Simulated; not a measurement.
# In2Te4Ga2, r2SCAN0: a self-consistent calculation at fixed positions

Program: an electronic-structure code (development build), plane waves with its own PAW datasets. The cell is a known structure type with other elements put in, at an estimated volume. It was generated, and needn't be a real material.

## Input

Lengths are in Å, energies in eV and positions fractional. Keys for the starting density, mixing and convergence are left out.

```yaml
crystal:
  lattice:
    - [0.0, 6.470362, 0.0]
    - [6.470362, 0.0, 0.0]
    - [3.235181, 3.235181, -6.143139]
  atoms:
    - { symbol: In, position: [0.0, 0.0, 0.0] }
    - { symbol: In, position: [0.75, 0.25, 0.5] }
    - { symbol: Te, position: [0.375, 0.385, 0.75] }
    - { symbol: Te, position: [0.615, 0.125, 0.25] }
    - { symbol: Te, position: [0.875, 0.865, 0.75] }
    - { symbol: Te, position: [0.135, 0.625, 0.25] }
    - { symbol: Ga, position: [0.5, 0.5, 0.0] }
    - { symbol: Ga, position: [0.25, 0.75, 0.5] }
kpoints:
  mp_grid: { grid: [2, 2, 2], shift: [0, 0, 0] }
magnetization:
  spin_polarized: false
scf:
  occupations: { method: fermi_dirac }
hamiltonian:
  pseudopotentials: { kind: paw }
  xc: r2scan0
basis:
  ecutwfc: 500
```

## Result

The hybrid ran on the mesh above. Its free energy and density were then corrected to a 3×3×3 mesh, by adding the change that an r2SCAN run showed between the two meshes.

- Free energy: -46780.2925 eV per cell, -5847.5366 eV per atom (its zero depends on the PAW datasets)
- Valence electrons: 116
- k-points at the start of the run: 4
- Spin: not polarised

Electrons near each atom are the smooth valence density's integral over a sphere (radii in Å: In 1.40, Te 1.40, Ga 1.40). The spheres may overlap, only waves up to 11 Å⁻¹ are summed, and the values aren't ionic charges.

| Atom | Electrons |
|---|---|
| In 1 | 11.45 |
| In 2 | 11.45 |
| Te 3 | 14.21 |
| Te 4 | 14.21 |
| Te 5 | 14.21 |
| Te 6 | 14.21 |
| Ga 7 | 11.97 |
| Ga 8 | 11.97 |

Long-wave Fourier components of the smooth valence density, as its integral over the cell times exp(-iG·r), in electrons:

| h k l | d, Å | Re | Im |
|---|---|---|---|
| 0 1 0 | 5.725 | -1.86 | 1.86 |
| 0 1 1 | 5.725 | -1.86 | -1.86 |
| 1 0 0 | 5.725 | -1.86 | -1.86 |
| 1 0 1 | 5.725 | -1.86 | 1.86 |
| 1 1 0 | 3.669 | 37.5 | 43.9 |
| 1 -1 1 | 3.669 | 37.5 | 43.9 |
| 1 -1 -1 | 3.669 | 37.5 | -43.9 |
| 1 1 2 | 3.669 | 37.5 | -43.9 |
| 0 1 -1 | 3.461 | -0.41 | -0.41 |
| 1 0 -1 | 3.461 | -0.41 | 0.41 |
| 0 1 2 | 3.461 | -0.41 | 0.41 |
| 1 0 2 | 3.461 | -0.41 | -0.41 |
| 0 2 1 | 3.235 | -4.81 | 0.00 |
| 2 0 1 | 3.235 | -4.81 | 0.00 |

This state isn't known to be the ground state.
